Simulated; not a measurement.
# CO2H4, PBEsol: a self-consistent calculation at fixed positions

Program: an electronic-structure code (development build), plane waves with its own PAW datasets. The system is an isolated atom, molecule or cluster in a periodic box.

## Input

Lengths are in Å, energies in eV and positions fractional. Keys for the starting density, mixing and convergence are left out.

```yaml
crystal:
  lattice:
    - [12.206152, 0.0, 0.0]
    - [0.0, 11.218443, 0.0]
    - [0.0, 0.0, 12.114222]
  atoms:
    - { symbol: C, position: [0.550750803, 0.513013899, 0.544576951] }
    - { symbol: O, position: [0.589887359, 0.545290441, 0.436757428] }
    - { symbol: O, position: [0.442221096, 0.570636081, 0.571756377] }
    - { symbol: H, position: [0.54566921, 0.429363919, 0.556755989] }
    - { symbol: H, position: [0.605379744, 0.552992205, 0.60238513] }
    - { symbol: H, position: [0.559034274, 0.484922344, 0.39761487] }
    - { symbol: H, position: [0.394620256, 0.506692852, 0.53148227] }
kpoints:
  mp_grid: { grid: [1, 1, 1], shift: [0.0, 0.0, 0.0] }
magnetization:
  spin_polarized: false
scf:
  occupations: { method: fermi_dirac }
  lower_state_search: "off"
hamiltonian:
  pseudopotentials: { kind: paw }
  xc: pbesol
basis:
  ecutwfc: 420
```

## Result

- Free energy: -1429.2393 eV per cell, -204.1770 eV per atom (its zero depends on the PAW datasets)
- Energy extrapolated to zero smearing: -1429.2393 eV per cell
- Valence electrons: 20
- k-points at the start of the run: 1
- Spin: not polarised

Electrons near each atom are the smooth valence density's integral over a sphere (radii in Å: C 1.06, O 0.95, H 0.66). The spheres may overlap, only waves up to 11 Å⁻¹ are summed, and the values aren't ionic charges.

| Atom | Electrons |
|---|---|
| C 1 | 4.89 |
| O 2 | 5.98 |
| O 3 | 5.78 |
| H 4 | 1.08 |
| H 5 | 0.92 |
| H 6 | 1.23 |
| H 7 | 0.89 |

Long-wave Fourier components of the smooth valence density, as its integral over the cell times exp(-iG·r), in electrons:

| h k l | d, Å | Re | Im |
|---|---|---|---|
| 1 0 0 | 12.206 | -17.5 | 2.91 |
| 0 0 1 | 12.114 | -17.8 | 1.92 |
| 0 1 0 | 11.218 | -18.4 | 4.63 |
| 1 0 1 | 8.598 | 17.3 | -4.49 |
| 1 0 -1 | 8.598 | 13.8 | -0.71 |
| 1 1 0 | 8.260 | 16.0 | -6.86 |
| 1 -1 0 | 8.260 | 16.1 | 1.16 |
| 0 1 1 | 8.231 | 15.8 | -5.72 |
| 0 1 -1 | 8.231 | 17.0 | -2.43 |
| 1 1 1 | 6.824 | -15.3 | 8.37 |
| 1 1 -1 | 6.824 | -13.3 | 3.79 |
| 1 -1 1 | 6.824 | -16.6 | -0.02 |
| 1 -1 -1 | 6.824 | -12.2 | -1.96 |
| 2 0 0 | 6.103 | 11.1 | -4.43 |

This state isn't known to be the ground state.
